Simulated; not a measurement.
# Yb4Zn2Se8, PBE: a self-consistent calculation at fixed positions

Program: an electronic-structure code (development build), plane waves with its own PAW datasets. The cell is a known structure type with other elements put in, at an estimated volume. It was generated, and needn't be a real material.

## Input

Lengths are in Å, energies in eV and positions fractional. Keys for the starting density, mixing and convergence are left out.

```yaml
crystal:
  lattice:
    - [0.0, 5.675813, 5.675813]
    - [5.675813, 0.0, 5.675813]
    - [5.675813, 5.675813, 0.0]
  atoms:
    - { symbol: Yb, position: [0.625, 0.625, 0.625], spin: 1.0 }
    - { symbol: Yb, position: [0.125, 0.625, 0.625], spin: 1.0 }
    - { symbol: Yb, position: [0.625, 0.625, 0.125], spin: 1.0 }
    - { symbol: Yb, position: [0.625, 0.125, 0.625], spin: 1.0 }
    - { symbol: Zn, position: [0.0, 0.0, 0.0] }
    - { symbol: Zn, position: [0.25, 0.25, 0.25] }
    - { symbol: Se, position: [0.377, 0.377, 0.377] }
    - { symbol: Se, position: [0.381, 0.873, 0.873] }
    - { symbol: Se, position: [0.377, 0.377, 0.869] }
    - { symbol: Se, position: [0.873, 0.381, 0.873] }
    - { symbol: Se, position: [0.869, 0.377, 0.377] }
    - { symbol: Se, position: [0.873, 0.873, 0.873] }
    - { symbol: Se, position: [0.377, 0.869, 0.377] }
    - { symbol: Se, position: [0.873, 0.873, 0.381] }
kpoints:
  mp_grid: { grid: [3, 3, 3], shift: [0.0, 0.0, 0.0] }
magnetization:
  spin_polarized: true
scf:
  occupations: { method: fermi_dirac }
hamiltonian:
  pseudopotentials: { kind: paw }
  xc: pbe
basis:
  ecutwfc: 420
```

## Result

- Free energy: -105588.4562 eV per cell, -7542.0326 eV per atom (its zero depends on the PAW datasets)
- Energy extrapolated to zero smearing: -105588.1257 eV per cell
- Valence electrons: 248
- k-points at the start of the run: 4
- Spin: collinear, with every site's spin moment under 0.01 μB

Electrons near each atom are the smooth valence density's integral over a sphere (radii in Å: Yb 1.40, Zn 1.40, Se 1.40). The spheres may overlap, only waves up to 11 Å⁻¹ are summed, and the values aren't ionic charges.

| Atom | Electrons |
|---|---|
| Yb 1 | 22.03 |
| Yb 2 | 22.03 |
| Yb 3 | 22.03 |
| Yb 4 | 22.03 |
| Zn 5 | 11.19 |
| Zn 6 | 11.19 |
| Se 7 | 15.05 |
| Se 8 | 15.05 |
| Se 9 | 15.05 |
| Se 10 | 15.05 |
| Se 11 | 15.05 |
| Se 12 | 15.05 |
| Se 13 | 15.05 |
| Se 14 | 15.05 |

Long-wave Fourier components of the smooth valence density, as its integral over the cell times exp(-iG·r), in electrons:

| h k l | d, Å | Re | Im |
|---|---|---|---|
| 0 0 1 | 6.554 | -21.3 | 21.3 |
| 0 1 0 | 6.554 | -21.3 | 21.3 |
| 1 0 0 | 6.554 | -21.3 | 21.3 |
| 1 1 1 | 6.554 | -21.3 | -21.3 |
| 0 1 -1 | 4.013 | 19.0 | 0.00 |
| 1 0 -1 | 4.013 | 19.0 | 0.00 |
| 1 1 2 | 4.013 | 19.0 | 0.00 |
| 1 2 1 | 4.013 | 19.0 | 0.00 |
| 1 -1 0 | 4.013 | 19.0 | 0.00 |
| 2 1 1 | 4.013 | 19.0 | 0.00 |
| 0 1 2 | 3.423 | 33.4 | 33.4 |
| 0 2 1 | 3.423 | 33.4 | 33.4 |
| 1 0 2 | 3.423 | 33.4 | 33.4 |
| 1 1 -1 | 3.423 | 33.4 | -33.4 |

This state isn't known to be the ground state.
